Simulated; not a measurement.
# La2Ru4, r2SCAN: a self-consistent calculation at fixed positions

Program: an electronic-structure code (development build), plane waves with its own PAW datasets. The cell is a known structure type with other elements put in, at an estimated volume. It was generated, and needn't be a real material.

## Input

Lengths are in Å, energies in eV and positions fractional. Keys for the starting density, mixing and convergence are left out.

```yaml
crystal:
  lattice:
    - [0.0, 3.765348, 3.765348]
    - [3.765348, 0.0, 3.765348]
    - [3.765348, 3.765348, 0.0]
  atoms:
    - { symbol: La, position: [0.0, 0.0, 0.0] }
    - { symbol: La, position: [0.25, 0.25, 0.25] }
    - { symbol: Ru, position: [0.625, 0.625, 0.625] }
    - { symbol: Ru, position: [0.125, 0.625, 0.625] }
    - { symbol: Ru, position: [0.625, 0.625, 0.125] }
    - { symbol: Ru, position: [0.625, 0.125, 0.625] }
kpoints:
  mp_grid: { grid: [4, 4, 4], shift: [0.0, 0.0, 0.0] }
magnetization:
  spin_polarized: false
scf:
  occupations: { method: gaussian, width: 0.2367 }
  lower_state_search: "off"
hamiltonian:
  pseudopotentials: { kind: paw }
  xc: r2scan
basis:
  ecutwfc: 500
```

## Result

- Free energy: -36092.6089 eV per cell, -6015.4348 eV per atom (its zero depends on the PAW datasets)
- Energy extrapolated to zero smearing: -36092.5024 eV per cell
- Valence electrons: 86
- k-points at the start of the run: 8
- Spin: not polarised

Electrons near each atom are the smooth valence density's integral over a sphere (radii in Å: La 1.40, Ru 1.40). The spheres may overlap, only waves up to 11 Å⁻¹ are summed, and the values aren't ionic charges.

| Atom | Electrons |
|---|---|
| La 1 | 8.47 |
| La 2 | 8.47 |
| Ru 3 | 15.37 |
| Ru 4 | 15.37 |
| Ru 5 | 15.37 |
| Ru 6 | 15.37 |

Long-wave Fourier components of the smooth valence density, as its integral over the cell times exp(-iG·r), in electrons:

| h k l | d, Å | Re | Im |
|---|---|---|---|
| 0 0 1 | 4.348 | -11.0 | 11.0 |
| 0 1 0 | 4.348 | -11.0 | 11.0 |
| 1 0 0 | 4.348 | -11.0 | 11.0 |
| 1 1 1 | 4.348 | -11.0 | -11.0 |
| 0 1 -1 | 2.663 | 6.17 | 0.00 |
| 1 0 -1 | 2.663 | 6.17 | 0.00 |
| 1 1 2 | 2.663 | 6.17 | 0.00 |
| 1 2 1 | 2.663 | 6.17 | 0.00 |
| 1 -1 0 | 2.663 | 6.17 | 0.00 |
| 2 1 1 | 2.663 | 6.17 | 0.00 |
| 0 1 2 | 2.271 | 12.1 | 12.1 |
| 0 2 1 | 2.271 | 12.1 | 12.1 |
| 1 0 2 | 2.271 | 12.1 | 12.1 |
| 1 1 -1 | 2.271 | 12.1 | -12.1 |

This state isn't known to be the ground state.
